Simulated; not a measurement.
# Al2YCd2, r2SCANh: a self-consistent calculation at fixed positions

Program: an electronic-structure code (development build), plane waves with its own PAW datasets. The cell is a known structure type with other elements put in, at an estimated volume. It was generated, and needn't be a real material.

## Input

Lengths are in Å, energies in eV and positions fractional. Keys for the starting density, mixing and convergence are left out.

```yaml
crystal:
  lattice:
    - [0.0, 4.506752, 0.0]
    - [4.506752, 0.0, 0.0]
    - [2.253376, 2.253376, -5.78307]
  atoms:
    - { symbol: Al, position: [0.75, 0.25, 0.5] }
    - { symbol: Al, position: [0.25, 0.75, 0.5] }
    - { symbol: "Y", position: [0.0, 0.0, 0.0] }
    - { symbol: Cd, position: [0.378, 0.378, 0.244] }
    - { symbol: Cd, position: [0.622, 0.622, 0.756] }
kpoints:
  mp_grid: { grid: [3, 3, 2], shift: [0, 0, 0] }
magnetization:
  spin_polarized: false
scf:
  occupations: { method: gaussian, width: 0.0558 }
hamiltonian:
  pseudopotentials: { kind: paw }
  xc: r2scanh
basis:
  ecutwfc: 500
```

## Result

The hybrid ran on the mesh above. Its free energy and density were then corrected to a 4×4×3 mesh, by adding the change that an r2SCAN run showed between the two meshes.

- Free energy: -21477.0937 eV per cell, -4295.4187 eV per atom (its zero depends on the PAW datasets)
- Valence electrons: 57
- k-points at the start of the run: 8
- Spin: not polarised

Electrons near each atom are the smooth valence density's integral over a sphere (radii in Å: Al 1.40, Y 1.40, Cd 1.40). The spheres may overlap, only waves up to 11 Å⁻¹ are summed, and the values aren't ionic charges.

| Atom | Electrons |
|---|---|
| Al 1 | 1.97 |
| Al 2 | 1.97 |
| Y 3 | 8.63 |
| Cd 4 | 18.95 |
| Cd 5 | 18.95 |

Long-wave Fourier components of the smooth valence density, as its integral over the cell times exp(-iG·r), in electrons:

| h k l | d, Å | Re | Im |
|---|---|---|---|
| 0 0 1 | 5.783 | 6.04 | 0.00 |
| 0 1 0 | 4.199 | -16.2 | 0.00 |
| 0 1 1 | 4.199 | -16.2 | 0.00 |
| 1 0 0 | 4.199 | -16.2 | 0.00 |
| 1 0 1 | 4.199 | -16.2 | 0.00 |
| 1 1 1 | 3.187 | 32.2 | 0.00 |
| 1 -1 0 | 3.187 | 32.2 | 0.00 |
| 0 1 2 | 2.930 | 22.6 | 0.00 |
| 0 1 -1 | 2.930 | 22.6 | 0.00 |
| 1 0 2 | 2.930 | 22.6 | 0.00 |
| 1 0 -1 | 2.930 | 22.6 | 0.00 |
| 0 0 2 | 2.892 | -20.5 | 0.00 |
| 1 1 0 | 2.791 | 6.24 | 0.00 |
| 1 1 2 | 2.791 | 6.21 | 0.00 |

This state isn't known to be the ground state.
